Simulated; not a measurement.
# Sn3Ce, r2SCAN: a self-consistent calculation at fixed positions

Program: an electronic-structure code (development build), plane waves with its own PAW datasets. The cell is a known structure type with other elements put in, then strained and with its atoms displaced. It was generated, and needn't be a real material.

## Input

Lengths are in Å, energies in eV and positions fractional. Keys for the starting density, mixing and convergence are left out.

```yaml
crystal:
  lattice:
    - [4.888772, -0.109405, -0.033391]
    - [-0.109405, 4.806151, 0.065297]
    - [-0.033391, 0.065297, 4.869595]
  atoms:
    - { symbol: Sn, position: [0.008264, 0.489561, 0.485106] }
    - { symbol: Sn, position: [0.493973, 0.995505, 0.507506] }
    - { symbol: Sn, position: [0.518569, 0.490933, 0.989005] }
    - { symbol: Ce, position: [0.001184, 0.974646, 0.987636] }
kpoints:
  mp_grid: { grid: [4, 4, 4], shift: [0.5, 0.5, 0.5] }
magnetization:
  spin_polarized: false
scf:
  occupations: { method: fermi_dirac }
  lower_state_search: standard
hamiltonian:
  pseudopotentials: { kind: paw }
  xc: r2scan
basis:
  ecutwfc: 500
```

## Result

- Free energy: -24707.4906 eV per cell, -6176.8726 eV per atom (its zero depends on the PAW datasets)
- Energy extrapolated to zero smearing: -24707.3853 eV per cell
- Valence electrons: 54
- k-points at the start of the run: 32
- Spin: not polarised

Electrons near each atom are the smooth valence density's integral over a sphere (radii in Å: Sn 1.40, Ce 1.40). The spheres may overlap, only waves up to 11 Å⁻¹ are summed, and the values aren't ionic charges.

| Atom | Electrons |
|---|---|
| Sn 1 | 12.18 |
| Sn 2 | 12.17 |
| Sn 3 | 12.17 |
| Ce 4 | 9.27 |

Long-wave Fourier components of the smooth valence density, as its integral over the cell times exp(-iG·r), in electrons:

| h k l | d, Å | Re | Im |
|---|---|---|---|
| 1 0 0 | 4.885 | -3.00 | 0.24 |
| 0 0 1 | 4.868 | -3.07 | 0.88 |
| 0 1 0 | 4.801 | -3.17 | 0.23 |
| 1 -1 0 | 3.504 | -3.69 | -1.55 |
| 1 0 -1 | 3.470 | -3.37 | 3.31 |
| 0 1 1 | 3.465 | -3.76 | 1.80 |
| 1 0 1 | 3.426 | -3.61 | 0.37 |
| 0 1 -1 | 3.374 | -3.64 | -0.38 |
| 1 1 0 | 3.350 | -3.74 | -0.43 |
| 1 -1 -1 | 2.883 | 27.2 | -4.12 |
| 1 -1 1 | 2.806 | 26.9 | -1.63 |
| 1 1 1 | 2.772 | 26.4 | 1.92 |
| 1 1 -1 | 2.747 | 26.1 | -0.43 |
| 2 0 0 | 2.442 | 22.6 | -1.77 |

This state isn't known to be the ground state.
